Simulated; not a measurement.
# Cs2Cl6Re, PBE: a self-consistent calculation at fixed positions

Program: an electronic-structure code (development build), plane waves with its own PAW datasets. The cell is strained, with displaced atoms. It was generated, and needn't be a real material.

## Input

Lengths are in Å, energies in eV and positions fractional. Keys for the starting density, mixing and convergence are left out.

```yaml
crystal:
  lattice:
    - [0.086865, 5.019842, 5.106476]
    - [5.102866, 0.028665, 5.164675]
    - [5.128809, 5.103985, 0.002722]
  atoms:
    - { symbol: Cs, position: [0.21361, 0.206265, 0.278406] }
    - { symbol: Cs, position: [0.773535, 0.729193, 0.791996] }
    - { symbol: Cl, position: [0.766031, 0.315998, 0.208828] }
    - { symbol: Cl, position: [0.253335, 0.783368, 0.231183] }
    - { symbol: Cl, position: [0.266229, 0.752677, 0.796547] }
    - { symbol: Cl, position: [0.734159, 0.260731, 0.731773] }
    - { symbol: Cl, position: [0.193354, 0.202342, 0.830588] }
    - { symbol: Cl, position: [0.762295, 0.772424, 0.273082] }
    - { symbol: Re, position: [0.935125, 0.033406, 0.9862] }
kpoints:
  mp_grid: { grid: [3, 3, 3], shift: [0.0, 0.0, 0.5] }
magnetization:
  spin_polarized: false
scf:
  occupations: { method: fermi_dirac }
  lower_state_search: "off"
hamiltonian:
  pseudopotentials: { kind: paw }
  xc: pbe
basis:
  ecutwfc: 420
```

## Result

- Free energy: -28695.4842 eV per cell, -3188.3871 eV per atom (its zero depends on the PAW datasets)
- Energy extrapolated to zero smearing: -28695.3130 eV per cell
- Valence electrons: 75
- k-points at the start of the run: 14
- Spin: not polarised

Electrons near each atom are the smooth valence density's integral over a sphere (radii in Å: Cs 1.40, Cl 1.28, Re 1.40). The spheres may overlap, only waves up to 11 Å⁻¹ are summed, and the values aren't ionic charges.

| Atom | Electrons |
|---|---|
| Cs 1 | 6.72 |
| Cs 2 | 6.71 |
| Cl 3 | 6.20 |
| Cl 4 | 6.18 |
| Cl 5 | 6.19 |
| Cl 6 | 6.24 |
| Cl 7 | 6.31 |
| Cl 8 | 6.25 |
| Re 9 | 13.48 |

Long-wave Fourier components of the smooth valence density, as the integral over the cell of the density times exp(-iG·r), in electrons:

| h k l | d, Å | Re | Im |
|---|---|---|---|
| 1 1 1 | 5.916 | 10.3 | 2.54 |
| 0 0 1 | 5.913 | 18.2 | 0.05 |
| 0 1 0 | 5.871 | 14.2 | -1.69 |
| 1 0 0 | 5.782 | 15.5 | 5.12 |
| 1 1 0 | 5.134 | 12.1 | -7.13 |
| 0 1 1 | 5.071 | 10.8 | -1.57 |
| 1 0 1 | 5.046 | 9.52 | 2.69 |
| 1 2 1 | 3.630 | 10.4 | 6.18 |
| 0 1 -1 | 3.619 | 8.42 | -1.96 |
| 1 1 2 | 3.618 | 8.00 | 0.07 |
| 1 0 -1 | 3.586 | 10.0 | 1.56 |
| 2 1 1 | 3.579 | 6.10 | 2.22 |
| 1 -1 0 | 3.538 | 7.09 | 2.27 |
| 1 2 0 | 3.101 | 1.15 | -1.27 |

This state isn't known to be the ground state.
